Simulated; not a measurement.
# K2Al2Ga2O8, r2SCAN: a self-consistent calculation at fixed positions

Program: an electronic-structure code (development build), plane waves with its own PAW datasets. The cell is a known structure type with other elements put in, at an estimated volume. It was generated, and needn't be a real material.

## Input

Lengths are in Å, energies in eV and positions fractional. Keys for the starting density, mixing and convergence are left out.

```yaml
crystal:
  lattice:
    - [2.590134, 4.486241, 0.0]
    - [-2.590134, 4.486241, 0.0]
    - [0.0, 0.0, 8.745281]
  atoms:
    - { symbol: K, position: [0.0, 0.0, 0.25] }
    - { symbol: K, position: [0.0, 0.0, 0.75] }
    - { symbol: Al, position: [0.33333, 0.33334, 0.0594] }
    - { symbol: Al, position: [0.66667, 0.66666, 0.5594] }
    - { symbol: Ga, position: [0.33333, 0.33334, 0.4416] }
    - { symbol: Ga, position: [0.66667, 0.66666, 0.9416] }
    - { symbol: O, position: [0.616, 0.395, 0.0] }
    - { symbol: O, position: [0.989, 0.616, 0.0] }
    - { symbol: O, position: [0.395, 0.989, 0.0] }
    - { symbol: O, position: [0.011, 0.605, 0.5] }
    - { symbol: O, position: [0.605, 0.384, 0.5] }
    - { symbol: O, position: [0.384, 0.011, 0.5] }
    - { symbol: O, position: [0.33333, 0.33334, 0.26] }
    - { symbol: O, position: [0.66667, 0.66666, 0.76] }
kpoints:
  mp_grid: { grid: [4, 4, 2], shift: [0.0, 0.0, 0.0] }
magnetization:
  spin_polarized: false
scf:
  occupations: { method: fermi_dirac, width: 0.0869 }
  lower_state_search: "off"
hamiltonian:
  pseudopotentials: { kind: paw }
  xc: r2scan
basis:
  ecutwfc: 500
```

## Result

- Free energy: -16298.8013 eV per cell, -1164.2001 eV per atom (its zero depends on the PAW datasets)
- Energy extrapolated to zero smearing: -16298.6222 eV per cell
- Valence electrons: 98
- k-points at the start of the run: 8
- Spin: not polarised

Electrons near each atom are the smooth valence density's integral over a sphere (radii in Å: K 1.40, Al 1.40, Ga 1.40, O 0.95). The spheres may overlap, only waves up to 11 Å⁻¹ are summed, and the values aren't ionic charges.

| Atom | Electrons |
|---|---|
| K 1 | 7.80 |
| K 2 | 7.80 |
| Al 3 | 4.75 |
| Al 4 | 4.75 |
| Ga 5 | 16.23 |
| Ga 6 | 16.23 |
| O 7 | 5.91 |
| O 8 | 5.91 |
| O 9 | 5.91 |
| O 10 | 5.91 |
| O 11 | 5.91 |
| O 12 | 5.91 |
| O 13 | 5.94 |
| O 14 | 5.94 |

Long-wave Fourier components of the smooth valence density, as its integral over the cell times exp(-iG·r), in electrons:

| h k l | d, Å | Re | Im |
|---|---|---|---|
| 0 1 0 | 4.486 | -9.80 | 0.00 |
| 1 0 0 | 4.486 | -9.80 | 0.00 |
| 1 1 0 | 4.486 | -9.80 | 0.00 |
| 0 0 2 | 4.373 | 26.1 | 13.7 |
| 0 1 1 | 3.992 | -16.1 | 16.6 |
| 0 1 -1 | 3.992 | 16.1 | 16.6 |
| 1 0 1 | 3.992 | -16.1 | 16.6 |
| 1 0 -1 | 3.992 | 16.1 | 16.6 |
| 1 1 1 | 3.992 | 16.1 | -16.6 |
| 1 1 -1 | 3.992 | -16.1 | -16.6 |
| 0 1 2 | 3.131 | -18.0 | -6.35 |
| 0 1 -2 | 3.131 | -18.0 | 6.35 |
| 1 0 2 | 3.131 | -18.0 | -6.35 |
| 1 0 -2 | 3.131 | -18.0 | 6.35 |

This state isn't known to be the ground state.
